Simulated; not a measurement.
# Cd2Cr4O8, r2SCAN: a self-consistent calculation at fixed positions

Program: an electronic-structure code (development build), plane waves with its own PAW datasets. The cell matches entry 9012052 of the Crystallography Open Database, at 0.987 times its volume per atom.

## Input

Lengths are in Å, energies in eV and positions fractional. Keys for the starting density, mixing and convergence are left out.

```yaml
crystal:
  lattice:
    - [0.0, 4.27926716, 4.27926716]
    - [4.27926716, 0.0, 4.27926716]
    - [4.27926716, 4.27926716, 0.0]
  atoms:
    - { symbol: Cd, position: [0.0, 0.0, 0.0] }
    - { symbol: Cd, position: [0.25, 0.25, 0.25] }
    - { symbol: Cr, position: [0.625, 0.625, 0.625] }
    - { symbol: Cr, position: [0.125, 0.625, 0.625] }
    - { symbol: Cr, position: [0.625, 0.625, 0.125] }
    - { symbol: Cr, position: [0.625, 0.125, 0.625] }
    - { symbol: O, position: [0.3896, 0.3896, 0.3896] }
    - { symbol: O, position: [0.4188, 0.8604, 0.8604] }
    - { symbol: O, position: [0.3896, 0.3896, 0.8312] }
    - { symbol: O, position: [0.8604, 0.4188, 0.8604] }
    - { symbol: O, position: [0.8312, 0.3896, 0.3896] }
    - { symbol: O, position: [0.8604, 0.8604, 0.8604] }
    - { symbol: O, position: [0.3896, 0.8312, 0.3896] }
    - { symbol: O, position: [0.8604, 0.8604, 0.4188] }
kpoints:
  mp_grid: { grid: [4, 4, 4], shift: [0.0, 0.0, 0.0] }
magnetization:
  spin_polarized: false
scf:
  occupations: { method: fermi_dirac }
  lower_state_search: "off"
hamiltonian:
  pseudopotentials: { kind: paw }
  xc: r2scan
basis:
  ecutwfc: 500
```

## Result

- Free energy: -34615.0589 eV per cell, -2472.5042 eV per atom (its zero depends on the PAW datasets)
- Energy extrapolated to zero smearing: -34614.7130 eV per cell
- Valence electrons: 144
- k-points at the start of the run: 8
- Spin: not polarised

Electrons near each atom are the smooth valence density's integral over a sphere (radii in Å: Cd 1.40, Cr 1.40, O 0.95). The spheres may overlap, only waves up to 11 Å⁻¹ are summed, and the values aren't ionic charges.

| Atom | Electrons |
|---|---|
| Cd 1 | 19.09 |
| Cd 2 | 19.09 |
| Cr 3 | 13.88 |
| Cr 4 | 13.88 |
| Cr 5 | 13.88 |
| Cr 6 | 13.88 |
| O 7 | 5.76 |
| O 8 | 5.76 |
| O 9 | 5.76 |
| O 10 | 5.76 |
| O 11 | 5.76 |
| O 12 | 5.76 |
| O 13 | 5.76 |
| O 14 | 5.76 |

Long-wave Fourier components of the smooth valence density, as its integral over the cell times exp(-iG·r), in electrons:

| h k l | d, Å | Re | Im |
|---|---|---|---|
| 0 0 1 | 4.941 | -3.85 | 3.85 |
| 0 1 0 | 4.941 | -3.85 | 3.85 |
| 1 0 0 | 4.941 | -3.85 | 3.85 |
| 1 1 1 | 4.941 | -3.85 | -3.85 |
| 1 2 1 | 3.026 | 28.3 | 0.00 |
| 2 1 1 | 3.026 | 28.3 | 0.00 |
| 0 1 -1 | 3.026 | 28.3 | 0.00 |
| 1 0 -1 | 3.026 | 28.3 | 0.00 |
| 1 1 2 | 3.026 | 28.3 | 0.00 |
| 1 -1 0 | 3.026 | 28.3 | 0.00 |
| 0 1 2 | 2.580 | 22.8 | 22.8 |
| 0 2 1 | 2.580 | 22.8 | 22.8 |
| 1 0 2 | 2.580 | 22.8 | 22.8 |
| 1 1 -1 | 2.580 | 22.8 | -22.8 |

This state isn't known to be the ground state.
